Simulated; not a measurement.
# Mn4Se4, PBE: a self-consistent calculation at fixed positions

Program: an electronic-structure code (development build), plane waves with its own PAW datasets. The cell is disordered. It was generated, and needn't be a real material.

## Input

Lengths are in Å, energies in eV and positions fractional. Keys for the starting density, mixing and convergence are left out.

```yaml
crystal:
  lattice:
    - [6.225136, -0.457962, 0.825114]
    - [-0.460236, 5.631365, -0.15467]
    - [-0.160801, -1.008231, 5.240618]
  atoms:
    - { symbol: Mn, position: [0.488599, 0.034549, 0.757222] }
    - { symbol: Mn, position: [0.793249, 0.463762, 0.069135] }
    - { symbol: Mn, position: [0.312895, 0.41119, 0.178082] }
    - { symbol: Mn, position: [0.89415, 0.241463, 0.492859] }
    - { symbol: Se, position: [0.005471, 0.036215, 0.916705] }
    - { symbol: Se, position: [0.584005, 0.891576, 0.21124] }
    - { symbol: Se, position: [0.183278, 0.609883, 0.777155] }
    - { symbol: Se, position: [0.161682, 0.866259, 0.400742] }
kpoints:
  mp_grid: { grid: [3, 4, 4], shift: [0.5, 0.0, 0.5] }
magnetization:
  spin_polarized: false
scf:
  occupations: { method: fermi_dirac }
  lower_state_search: "off"
hamiltonian:
  pseudopotentials: { kind: paw }
  xc: pbe
basis:
  ecutwfc: 420
```

## Result

- Free energy: -37460.5396 eV per cell, -4682.5675 eV per atom (its zero depends on the PAW datasets)
- Energy extrapolated to zero smearing: -37460.1270 eV per cell
- Valence electrons: 124
- k-points at the start of the run: 24
- Spin: not polarised

Electrons near each atom are the smooth valence density's integral over a sphere (radii in Å: Mn 1.40, Se 1.40). The spheres may overlap, only waves up to 11 Å⁻¹ are summed, and the values aren't ionic charges.

| Atom | Electrons |
|---|---|
| Mn 1 | 13.86 |
| Mn 2 | 13.84 |
| Mn 3 | 13.86 |
| Mn 4 | 13.90 |
| Se 5 | 14.76 |
| Se 6 | 14.79 |
| Se 7 | 14.82 |
| Se 8 | 14.82 |

Long-wave Fourier components of the smooth valence density, as its integral over the cell times exp(-iG·r), in electrons:

| h k l | d, Å | Re | Im |
|---|---|---|---|
| 1 0 0 | 6.198 | 10.9 | -10.6 |
| 0 1 0 | 5.471 | 12.5 | -1.11 |
| 0 0 1 | 5.199 | 11.5 | -5.68 |
| 1 -1 0 | 4.412 | -22.0 | 10.9 |
| 0 1 -1 | 4.210 | -12.8 | -8.15 |
| 1 0 1 | 4.155 | 2.29 | 14.7 |
| 1 1 0 | 3.849 | 8.99 | -2.59 |
| 1 0 -1 | 3.831 | -12.7 | -2.35 |
| 1 -1 1 | 3.798 | 18.8 | -16.3 |
| 0 1 1 | 3.443 | -8.13 | 7.03 |
| 1 1 -1 | 3.234 | -1.45 | 0.00 |
| 2 0 0 | 3.099 | 0.67 | -3.86 |
| 1 -1 -1 | 3.051 | 11.0 | 13.2 |
| 1 1 1 | 2.970 | -18.6 | 6.81 |

This state isn't known to be the ground state.
